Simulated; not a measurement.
# NaHF2InTbPd2, a composed functional: a self-consistent calculation at fixed positions

Program: an electronic-structure code (development build), plane waves with its own PAW datasets. The cell is a stack of two films. It was generated, and needn't be a real material.

## Input

Lengths are in Å, energies in eV and positions fractional. Keys for the starting density, mixing and convergence are left out.

```yaml
crystal:
  lattice:
    - [3.943981, 0.004217, 0.04084]
    - [-1.975639, -3.526101, 0.018015]
    - [0.092439, -0.100455, 9.064392]
  atoms:
    - { symbol: Na, position: [0.815747, 0.296521, 0.225216], spin: 0.0 }
    - { symbol: H, position: [0.126511, 0.929245, 0.052048], spin: 0.0 }
    - { symbol: F, position: [0.455387, 0.588667, 0.313457], spin: 0.0 }
    - { symbol: F, position: [0.117067, 0.936458, 0.137652], spin: 0.0 }
    - { symbol: In, position: [0.80645, 0.422389, 0.464784], spin: 0.0 }
    - { symbol: Tb, position: [0.144467, 0.089937, 0.731011], spin: 6.0 }
    - { symbol: Pd, position: [0.48496, 0.746683, 0.601952], spin: 1.0 }
    - { symbol: Pd, position: [0.789411, 0.402073, 0.862535], spin: 1.0 }
kpoints:
  mp_grid: { grid: [5, 5, 2], shift: [0.5, 0.5, 0.0] }
magnetization:
  spin_polarized: true
scf:
  occupations: { method: fermi_dirac }
hamiltonian:
  pseudopotentials: { kind: paw }
  xc: { exchange: r2scan, correlation: pbesol }
basis:
  ecutwfc: 500
```

## Result

- Free energy: -32704.7070 eV per cell, -4088.0884 eV per atom (its zero depends on the PAW datasets)
- Energy extrapolated to zero smearing: -32704.6716 eV per cell
- Valence electrons: 92
- k-points at the start of the run: 26
- Spin: collinear
- Total spin moment of the cell: about 6.1 μB

Electrons near each atom are the smooth valence density's integral over a sphere (radii in Å: Na 1.40, H 0.66, F 0.96, In 1.40, Tb 1.40, Pd 1.40). The spheres may overlap, only waves up to 11 Å⁻¹ are summed, and the values aren't ionic charges. The spin moments are the program's own, from other spheres that don't overlap.

| Atom | Electrons | Spin moment, μB |
|---|---|---|
| Na 1 | 8.51 | 0.00 |
| H 2 | 1.85 | 0.00 |
| F 3 | 6.74 | 0.00 |
| F 4 | 7.00 | 0.00 |
| In 5 | 11.64 | 0.00 |
| Tb 6 | 17.21 | 5.94 |
| Pd 7 | 17.75 | 0.01 |
| Pd 8 | 17.47 | 0.00 |

Long-wave Fourier components of the smooth valence density, as its integral over the cell times exp(-iG·r), in electrons:

| h k l | d, Å | Re | Im |
|---|---|---|---|
| 0 0 1 | 9.061 | -12.5 | 18.0 |
| 0 0 2 | 4.531 | -15.6 | -3.24 |
| 0 1 0 | 3.523 | -8.79 | -6.45 |
| 1 -1 0 | 3.445 | -5.43 | -5.87 |
| 1 0 0 | 3.438 | 2.84 | 9.65 |
| 0 1 1 | 3.308 | 6.57 | -4.50 |
| 0 1 -1 | 3.260 | 2.91 | -16.9 |
| 1 0 1 | 3.245 | 18.3 | 2.14 |
| 1 -1 1 | 3.228 | 0.65 | -8.48 |
| 1 -1 -1 | 3.212 | -4.05 | -20.9 |
| 1 0 -1 | 3.184 | 9.33 | 0.43 |
| 0 0 3 | 3.020 | -10.3 | 6.31 |
| 0 1 2 | 2.812 | 6.53 | -10.7 |
| 1 0 2 | 2.777 | -24.2 | 12.1 |

This state isn't known to be the ground state. An open f shell has many self-consistent states, and a run often ends in a higher one.
